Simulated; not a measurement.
# Ge11O24, PBE: a self-consistent calculation at fixed positions

Program: an electronic-structure code (development build), plane waves with its own PAW datasets. The cell is a crystal's, with a point defect. It was generated, and needn't be a real material.

## Input

Lengths are in Å, energies in eV and positions fractional. Keys for the starting density, mixing and convergence are left out.

```yaml
crystal:
  lattice:
    - [4.40671427, 4.40671427, 0.0]
    - [-4.40671427, 4.40671427, 0.0]
    - [0.0, 0.0, 8.72529426]
  atoms:
    - { symbol: Ge, position: [0.0, 0.0, 0.333333333] }
    - { symbol: Ge, position: [0.0, 0.0, 0.666666667] }
    - { symbol: Ge, position: [0.5, 0.5, 0.0] }
    - { symbol: Ge, position: [0.5, 0.5, 0.333333333] }
    - { symbol: Ge, position: [0.5, 0.5, 0.666666667] }
    - { symbol: Ge, position: [0.5, 0.0, 0.166666667] }
    - { symbol: Ge, position: [0.5, 0.0, 0.5] }
    - { symbol: Ge, position: [0.5, 0.0, 0.833333333] }
    - { symbol: Ge, position: [0.0, 0.5, 0.166666667] }
    - { symbol: Ge, position: [0.0, 0.5, 0.5] }
    - { symbol: Ge, position: [0.0, 0.5, 0.833333333] }
    - { symbol: O, position: [0.316188077, 0.0, 0.0], spin: 0.6667 }
    - { symbol: O, position: [0.304, 0.0, 0.333333333] }
    - { symbol: O, position: [0.304, 0.0, 0.666666667] }
    - { symbol: O, position: [0.804, 0.5, 0.0] }
    - { symbol: O, position: [0.804, 0.5, 0.333333333] }
    - { symbol: O, position: [0.804, 0.5, 0.666666667] }
    - { symbol: O, position: [0.683811923, 0.0, 0.0], spin: 0.6667 }
    - { symbol: O, position: [0.696, 0.0, 0.333333333] }
    - { symbol: O, position: [0.696, 0.0, 0.666666667] }
    - { symbol: O, position: [0.196, 0.5, 0.0] }
    - { symbol: O, position: [0.196, 0.5, 0.333333333] }
    - { symbol: O, position: [0.196, 0.5, 0.666666667] }
    - { symbol: O, position: [0.5, 0.696, 0.166666667] }
    - { symbol: O, position: [0.5, 0.696, 0.5] }
    - { symbol: O, position: [0.5, 0.696, 0.833333333] }
    - { symbol: O, position: [0.0, 0.20383904, 0.173332517], spin: 0.6667 }
    - { symbol: O, position: [0.0, 0.196, 0.5] }
    - { symbol: O, position: [0.0, 0.20383904, 0.826667483], spin: 0.6667 }
    - { symbol: O, position: [0.5, 0.304, 0.166666667] }
    - { symbol: O, position: [0.5, 0.304, 0.5] }
    - { symbol: O, position: [0.5, 0.304, 0.833333333] }
    - { symbol: O, position: [0.0, 0.79616096, 0.173332517], spin: 0.6667 }
    - { symbol: O, position: [0.0, 0.804, 0.5] }
    - { symbol: O, position: [0.0, 0.79616096, 0.826667483], spin: 0.6667 }
kpoints:
  mp_grid: { grid: [3, 3, 2], shift: [0.5, 0.5, 0.5] }
magnetization:
  spin_polarized: true
scf:
  occupations: { method: fermi_dirac }
hamiltonian:
  pseudopotentials: { kind: paw }
  xc: pbe
basis:
  ecutwfc: 420
```

## Result

- Free energy: -60849.6974 eV per cell, -1738.5628 eV per atom (its zero depends on the PAW datasets)
- Energy extrapolated to zero smearing: -60849.5167 eV per cell
- Valence electrons: 298
- k-points at the start of the run: 4
- Spin: collinear

Electrons near each atom are the smooth valence density's integral over a sphere (radii in Å: Ge 1.40, O 0.95). The spheres may overlap, only waves up to 11 Å⁻¹ are summed, and the values aren't ionic charges. The spin moments are the program's own, from other spheres that don't overlap.

| Atom | Electrons | Spin moment, μB |
|---|---|---|
| Ge 1 | 14.43 | 0.00 |
| Ge 2 | 14.43 | 0.00 |
| Ge 3 | 14.39 | 0.00 |
| Ge 4 | 14.41 | 0.00 |
| Ge 5 | 14.41 | 0.00 |
| Ge 6 | 14.58 | 0.00 |
| Ge 7 | 14.40 | 0.00 |
| Ge 8 | 14.58 | 0.00 |
| Ge 9 | 14.59 | 0.00 |
| Ge 10 | 14.39 | 0.00 |
| Ge 11 | 14.59 | 0.00 |
| O 12 | 5.61 | 0.50 |
| O 13 | 5.81 | 0.03 |
| O 14 | 5.81 | 0.03 |
| O 15 | 5.80 | 0.05 |
| O 16 | 5.80 | 0.07 |
| O 17 | 5.80 | 0.07 |
| O 18 | 5.61 | 0.50 |
| O 19 | 5.81 | 0.03 |
| O 20 | 5.81 | 0.03 |
| O 21 | 5.80 | 0.05 |
| O 22 | 5.80 | 0.07 |
| O 23 | 5.80 | 0.07 |
| O 24 | 5.81 | 0.02 |
| O 25 | 5.82 | 0.02 |
| O 26 | 5.81 | 0.02 |
| O 27 | 5.62 | 0.40 |
| O 28 | 5.82 | 0.02 |
| O 29 | 5.62 | 0.40 |
| O 30 | 5.81 | 0.02 |
| O 31 | 5.82 | 0.02 |
| O 32 | 5.81 | 0.02 |
| O 33 | 5.62 | 0.40 |
| O 34 | 5.82 | 0.02 |
| O 35 | 5.62 | 0.40 |

Long-wave Fourier components of the smooth valence density, as its integral over the cell times exp(-iG·r), in electrons:

| h k l | d, Å | Re | Im |
|---|---|---|---|
| 0 0 1 | 8.725 | -13.9 | 0.00 |
| 0 1 0 | 6.232 | -13.4 | 0.00 |
| 1 0 0 | 6.232 | -13.0 | 0.00 |
| 0 1 1 | 5.071 | -12.5 | 0.00 |
| 0 1 -1 | 5.071 | -12.5 | 0.00 |
| 1 0 1 | 5.071 | -13.2 | 0.00 |
| 1 0 -1 | 5.071 | -13.2 | 0.00 |
| 1 1 0 | 4.407 | -12.9 | 0.00 |
| 1 -1 0 | 4.407 | -12.9 | 0.00 |
| 0 0 2 | 4.363 | -12.6 | 0.00 |
| 1 1 1 | 3.933 | -12.1 | 0.00 |
| 1 1 -1 | 3.933 | -12.1 | 0.00 |
| 1 -1 1 | 3.933 | -12.1 | 0.00 |
| 1 -1 -1 | 3.933 | -12.1 | 0.00 |

This state isn't known to be the ground state.
